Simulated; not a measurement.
# Sn2S2Ni3, PBE: a self-consistent calculation at fixed positions

Program: an electronic-structure code (development build), plane waves with its own PAW datasets. The cell is strained, with displaced atoms. It was generated, and needn't be a real material.

## Input

Lengths are in Å, energies in eV and positions fractional. Keys for the starting density, mixing and convergence are left out.

```yaml
crystal:
  lattice:
    - [5.535203, -0.014189, 0.009285]
    - [2.698147, 4.776573, 0.003148]
    - [2.714097, 1.564157, 4.523755]
  atoms:
    - { symbol: Sn, position: [0.499574, 0.475428, 0.522621] }
    - { symbol: S, position: [0.196624, 0.203831, 0.214537] }
    - { symbol: S, position: [0.767913, 0.776718, 0.792763] }
    - { symbol: Sn, position: [0.995933, 0.990466, 0.986974] }
    - { symbol: Ni, position: [0.985179, 0.492444, 0.495763] }
    - { symbol: Ni, position: [0.50161, 0.009403, 0.508075] }
    - { symbol: Ni, position: [0.485557, 0.50227, 0.007058] }
kpoints:
  mp_grid: { grid: [4, 4, 4], shift: [0.0, 0.5, 0.0] }
magnetization:
  spin_polarized: false
scf:
  occupations: { method: fermi_dirac }
  lower_state_search: "off"
hamiltonian:
  pseudopotentials: { kind: paw }
  xc: pbe
basis:
  ecutwfc: 420
```

## Result

- Free energy: -31374.0828 eV per cell, -4482.0118 eV per atom (its zero depends on the PAW datasets)
- Energy extrapolated to zero smearing: -31374.0184 eV per cell
- Valence electrons: 94
- k-points at the start of the run: 32
- Spin: not polarised

Electrons near each atom are the smooth valence density's integral over a sphere (radii in Å: Sn 1.40, S 1.32, Ni 1.38). The spheres may overlap, only waves up to 11 Å⁻¹ are summed, and the values aren't ionic charges.

| Atom | Electrons |
|---|---|
| Sn 1 | 12.18 |
| S 2 | 5.34 |
| S 3 | 5.47 |
| Sn 4 | 12.16 |
| Ni 5 | 17.78 |
| Ni 6 | 17.80 |
| Ni 7 | 17.80 |

Long-wave Fourier components of the smooth valence density, as its integral over the cell times exp(-iG·r), in electrons:

| h k l | d, Å | Re | Im |
|---|---|---|---|
| 1 0 0 | 4.549 | -13.9 | 0.65 |
| 0 0 1 | 4.520 | -13.6 | 2.00 |
| 0 1 0 | 4.519 | -13.8 | -2.34 |
| 1 1 1 | 4.478 | 41.4 | 2.04 |
| 1 0 1 | 3.929 | -2.04 | -4.35 |
| 1 1 0 | 3.906 | -1.98 | 1.31 |
| 0 1 1 | 3.898 | -2.01 | 4.92 |
| 1 -1 0 | 2.784 | 6.36 | -1.06 |
| 1 0 -1 | 2.776 | 6.46 | -0.83 |
| 0 1 -1 | 2.773 | 6.08 | 2.44 |
| 2 1 1 | 2.767 | 4.20 | 5.78 |
| 1 1 2 | 2.751 | 4.64 | 0.83 |
| 1 2 1 | 2.743 | 4.27 | -1.86 |
| 2 0 1 | 2.375 | -13.7 | 1.32 |

This state isn't known to be the ground state.
